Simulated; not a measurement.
# Ag3Ga, r2SCAN: a self-consistent calculation at fixed positions

Program: an electronic-structure code (development build), plane waves with its own PAW datasets. The cell is a known structure type with other elements put in, at an estimated volume. It was generated, and needn't be a real material.

## Input

Lengths are in Å, energies in eV and positions fractional. Keys for the starting density, mixing and convergence are left out.

```yaml
crystal:
  lattice:
    - [4.387095, 0.0, 0.0]
    - [0.0, 4.387095, 0.0]
    - [0.0, 0.0, 4.387095]
  atoms:
    - { symbol: Ag, position: [0.0, 0.5, 0.5] }
    - { symbol: Ag, position: [0.5, 0.0, 0.5] }
    - { symbol: Ag, position: [0.5, 0.5, 0.0] }
    - { symbol: Ga, position: [0.0, 0.0, 0.0] }
kpoints:
  mp_grid: { grid: [4, 4, 4], shift: [0.0, 0.0, 0.0] }
magnetization:
  spin_polarized: false
scf:
  occupations: { method: methfessel_paxton, width: 0.0583 }
  lower_state_search: "off"
hamiltonian:
  pseudopotentials: { kind: paw }
  xc: r2scan
basis:
  ecutwfc: 500
```

## Result

- Free energy: -26601.2925 eV per cell, -6650.3231 eV per atom (its zero depends on the PAW datasets)
- Energy extrapolated to zero smearing: -26601.2918 eV per cell
- Valence electrons: 70
- k-points at the start of the run: 10
- Spin: not polarised

Electrons near each atom are the smooth valence density's integral over a sphere (radii in Å: Ag 1.40, Ga 1.40). The spheres may overlap, only waves up to 11 Å⁻¹ are summed, and the values aren't ionic charges.

| Atom | Electrons |
|---|---|
| Ag 1 | 17.91 |
| Ag 2 | 17.91 |
| Ag 3 | 17.91 |
| Ga 4 | 11.64 |

Long-wave Fourier components of the smooth valence density, as its integral over the cell times exp(-iG·r), in electrons:

| h k l | d, Å | Re | Im |
|---|---|---|---|
| 0 0 1 | 4.387 | -4.83 | 0.00 |
| 0 1 0 | 4.387 | -4.83 | 0.00 |
| 1 0 0 | 4.387 | -4.83 | 0.00 |
| 0 1 1 | 3.102 | -3.74 | 0.00 |
| 0 1 -1 | 3.102 | -3.74 | 0.00 |
| 1 0 1 | 3.102 | -3.74 | 0.00 |
| 1 0 -1 | 3.102 | -3.74 | 0.00 |
| 1 1 0 | 3.102 | -3.74 | 0.00 |
| 1 -1 0 | 3.102 | -3.74 | 0.00 |
| 1 1 1 | 2.533 | 41.1 | 0.00 |
| 1 1 -1 | 2.533 | 41.1 | 0.00 |
| 1 -1 1 | 2.533 | 41.1 | 0.00 |
| 1 -1 -1 | 2.533 | 41.1 | 0.00 |
| 0 0 2 | 2.193 | 35.8 | 0.00 |

This state isn't known to be the ground state.
